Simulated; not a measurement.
# Si2O4, a composed functional: a self-consistent calculation at fixed positions

Program: an electronic-structure code (development build), plane waves with its own PAW datasets. The cell matches entry 9005798 of the Crystallography Open Database, at 1.036 times its volume per atom.

## Input

Lengths are in Å, energies in eV and positions fractional. Keys for the starting density, mixing and convergence are left out.

```yaml
crystal:
  lattice:
    - [4.23589884, 0.0, 0.0]
    - [0.0, 4.23589884, 0.0]
    - [0.0, 0.0, 2.69988594]
  atoms:
    - { symbol: Si, position: [0.0, 0.0, 0.0] }
    - { symbol: Si, position: [0.5, 0.5, 0.5] }
    - { symbol: O, position: [0.3059, 0.3059, 0.0] }
    - { symbol: O, position: [0.1941, 0.8059, 0.5] }
    - { symbol: O, position: [0.6941, 0.6941, 0.0] }
    - { symbol: O, position: [0.8059, 0.1941, 0.5] }
kpoints:
  mp_grid: { grid: [4, 4, 7], shift: [0.0, 0.0, 0.5] }
magnetization:
  spin_polarized: false
scf:
  occupations: { method: fermi_dirac }
  lower_state_search: "off"
hamiltonian:
  pseudopotentials: { kind: paw }
  xc:
    exchange: { pbe: { weight: 1.0, kappa: 0.791, mu: 0.1939 } }
    correlation: pbe
basis:
  ecutwfc: 420
```

## Result

- Free energy: -3530.4470 eV per cell, -588.4078 eV per atom (its zero depends on the PAW datasets)
- Energy extrapolated to zero smearing: -3530.4470 eV per cell
- Valence electrons: 32
- k-points at the start of the run: 24
- Spin: not polarised

Electrons near each atom are the smooth valence density's integral over a sphere (radii in Å: Si 1.40, O 0.95). The spheres may overlap, only waves up to 11 Å⁻¹ are summed, and the values aren't ionic charges.

| Atom | Electrons |
|---|---|
| Si 1 | 6.13 |
| Si 2 | 6.13 |
| O 3 | 5.95 |
| O 4 | 5.95 |
| O 5 | 5.95 |
| O 6 | 5.95 |

Long-wave Fourier components of the smooth valence density, as its integral over the cell times exp(-iG·r), in electrons:

| h k l | d, Å | Re | Im |
|---|---|---|---|
| 1 1 0 | 2.995 | 3.85 | 0.00 |
| 1 -1 0 | 2.995 | 3.85 | 0.00 |
| 0 1 1 | 2.277 | -4.44 | 0.00 |
| 0 1 -1 | 2.277 | -4.44 | 0.00 |
| 1 0 1 | 2.277 | -4.44 | 0.00 |
| 1 0 -1 | 2.277 | -4.44 | 0.00 |
| 0 2 0 | 2.118 | -9.67 | 0.00 |
| 2 0 0 | 2.118 | -9.67 | 0.00 |
| 1 1 1 | 2.005 | -10.9 | 0.00 |
| 1 1 -1 | 2.005 | -10.9 | 0.00 |
| 1 -1 1 | 2.005 | 10.9 | 0.00 |
| 1 -1 -1 | 2.005 | 10.9 | 0.00 |
| 1 2 0 | 1.894 | 6.97 | 0.00 |
| 1 -2 0 | 1.894 | -6.97 | 0.00 |

This state isn't known to be the ground state.
